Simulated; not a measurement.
# VN6Rb2Tl, r2SCAN with spin-orbit coupling: a self-consistent calculation at fixed positions

Program: an electronic-structure code (development build), plane waves with its own PAW datasets. The cell is a known structure type with other elements put in, at an estimated volume. It was generated, and needn't be a real material.

## Input

Lengths are in Å, energies in eV and positions fractional. Keys for the starting density, mixing and convergence are left out.

```yaml
crystal:
  lattice:
    - [0.0, 4.45668, 4.45668]
    - [4.45668, 0.0, 4.45668]
    - [4.45668, 4.45668, 0.0]
  atoms:
    - { symbol: V, position: [0.0, 0.0, 0.0] }
    - { symbol: "N", position: [0.79, 0.21, 0.21] }
    - { symbol: "N", position: [0.21, 0.79, 0.21] }
    - { symbol: "N", position: [0.21, 0.79, 0.79] }
    - { symbol: "N", position: [0.79, 0.21, 0.79] }
    - { symbol: "N", position: [0.21, 0.21, 0.79] }
    - { symbol: "N", position: [0.79, 0.79, 0.21] }
    - { symbol: Rb, position: [0.25, 0.25, 0.25] }
    - { symbol: Rb, position: [0.75, 0.75, 0.75] }
    - { symbol: Tl, position: [0.5, 0.5, 0.5] }
kpoints:
  mp_grid: { grid: [4, 4, 4], shift: [0.0, 0.0, 0.0] }
magnetization:
  noncollinear: true
  spin_orbit: true
scf:
  occupations: { method: fermi_dirac, width: 0.0188 }
hamiltonian:
  pseudopotentials: { kind: paw_fr }
  xc: r2scan
basis:
  ecutwfc: 500
```

## Result

- Free energy: -23186.0546 eV per cell, -2318.6055 eV per atom (its zero depends on the PAW datasets)
- Energy extrapolated to zero smearing: -23186.0515 eV per cell
- Valence electrons: 74
- k-points at the start of the run: 8
- Spin: spinor wavefunctions, with every site's spin moment under 0.01 μB

Electrons near each atom are the smooth valence density's integral over a sphere (radii in Å: V 1.40, N 1.02, Rb 1.40, Tl 1.40). The spheres may overlap, only waves up to 11 Å⁻¹ are summed, and the values aren't ionic charges.

| Atom | Electrons |
|---|---|
| V 1 | 14.13 |
| N 2 | 4.50 |
| N 3 | 4.50 |
| N 4 | 4.50 |
| N 5 | 4.50 |
| N 6 | 4.50 |
| N 7 | 4.50 |
| Rb 8 | 7.48 |
| Rb 9 | 7.48 |
| Tl 10 | 11.07 |

Long-wave Fourier components of the smooth valence density, as its integral over the cell times exp(-iG·r), in electrons:

| h k l | d, Å | Re | Im |
|---|---|---|---|
| 0 0 1 | 5.146 | 7.28 | 0.00 |
| 0 1 0 | 5.146 | 7.28 | 0.00 |
| 1 0 0 | 5.146 | 7.28 | 0.00 |
| 1 1 1 | 5.146 | 7.28 | 0.00 |
| 0 1 1 | 4.457 | 16.9 | 0.00 |
| 1 0 1 | 4.457 | 16.9 | 0.00 |
| 1 1 0 | 4.457 | 16.9 | 0.00 |
| 0 1 -1 | 3.151 | 19.3 | 0.00 |
| 1 0 -1 | 3.151 | 19.3 | 0.00 |
| 1 1 2 | 3.151 | 19.3 | 0.00 |
| 1 2 1 | 3.151 | 19.3 | 0.00 |
| 1 -1 0 | 3.151 | 19.3 | 0.00 |
| 2 1 1 | 3.151 | 19.3 | 0.00 |
| 0 1 2 | 2.688 | 0.28 | 0.00 |

A later search on this cell and these settings reached a state 253 meV per atom lower, so the state above isn't the ground state.
